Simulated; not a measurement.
# BeK4P2, PBE: a self-consistent calculation at fixed positions

Program: an electronic-structure code (development build), plane waves with its own PAW datasets. The cell is a known structure type with other elements put in, then strained and with its atoms displaced. It was generated, and needn't be a real material.

## Input

Lengths are in Å, energies in eV and positions fractional. Keys for the starting density, mixing and convergence are left out.

```yaml
crystal:
  lattice:
    - [2.84594, 4.897538, 0.06496]
    - [-2.862624, 4.907171, 0.069951]
    - [-0.001995, -3.150314, 8.420573]
  atoms:
    - { symbol: Be, position: [0.041978, 0.952728, 0.999718] }
    - { symbol: K, position: [0.361454, 0.396452, 0.144332] }
    - { symbol: K, position: [0.647508, 0.584674, 0.889723] }
    - { symbol: P, position: [0.11697, 0.090355, 0.239635] }
    - { symbol: P, position: [0.903894, 0.940233, 0.739943] }
    - { symbol: K, position: [0.162621, 0.23147, 0.59579] }
    - { symbol: K, position: [0.762285, 0.819572, 0.382577] }
kpoints:
  mp_grid: { grid: [4, 4, 2], shift: [0.0, 0.0, 0.5] }
magnetization:
  spin_polarized: false
scf:
  occupations: { method: fermi_dirac, width: 0.0101 }
  lower_state_search: "off"
hamiltonian:
  pseudopotentials: { kind: paw }
  xc: pbe
basis:
  ecutwfc: 420
```

## Result

- Free energy: -7757.3423 eV per cell, -1108.1918 eV per atom (its zero depends on the PAW datasets)
- Energy extrapolated to zero smearing: -7757.3423 eV per cell
- Valence electrons: 48
- k-points at the start of the run: 16
- Spin: not polarised

Electrons near each atom are the smooth valence density's integral over a sphere (radii in Å: Be 1.31, K 1.40, P 1.39). The spheres may overlap, only waves up to 11 Å⁻¹ are summed, and the values aren't ionic charges.

| Atom | Electrons |
|---|---|
| Be 1 | 1.82 |
| K 2 | 7.85 |
| K 3 | 7.83 |
| P 4 | 4.42 |
| P 5 | 4.30 |
| K 6 | 7.85 |
| K 7 | 7.86 |

Long-wave Fourier components of the smooth valence density, as its integral over the cell times exp(-iG·r), in electrons:

| h k l | d, Å | Re | Im |
|---|---|---|---|
| 0 0 1 | 8.463 | 0.28 | -2.00 |
| 0 1 0 | 4.863 | 0.14 | -1.53 |
| 1 0 0 | 4.847 | 2.56 | 0.49 |
| 1 1 -1 | 4.787 | 3.00 | -2.65 |
| 1 1 0 | 4.615 | -6.00 | -1.30 |
| 0 1 -1 | 4.580 | -8.66 | 1.86 |
| 1 0 -1 | 4.573 | -3.88 | -2.52 |
| 0 0 2 | 4.232 | -3.09 | -0.40 |
| 0 1 1 | 3.928 | -9.15 | 0.38 |
| 1 0 1 | 3.915 | -10.8 | 2.73 |
| 1 1 -2 | 3.828 | -8.89 | -2.48 |
| 1 1 1 | 3.576 | 16.5 | 1.38 |
| 0 1 -2 | 3.514 | 13.8 | -0.40 |
| 1 0 -2 | 3.514 | 17.3 | 3.41 |

This state isn't known to be the ground state.
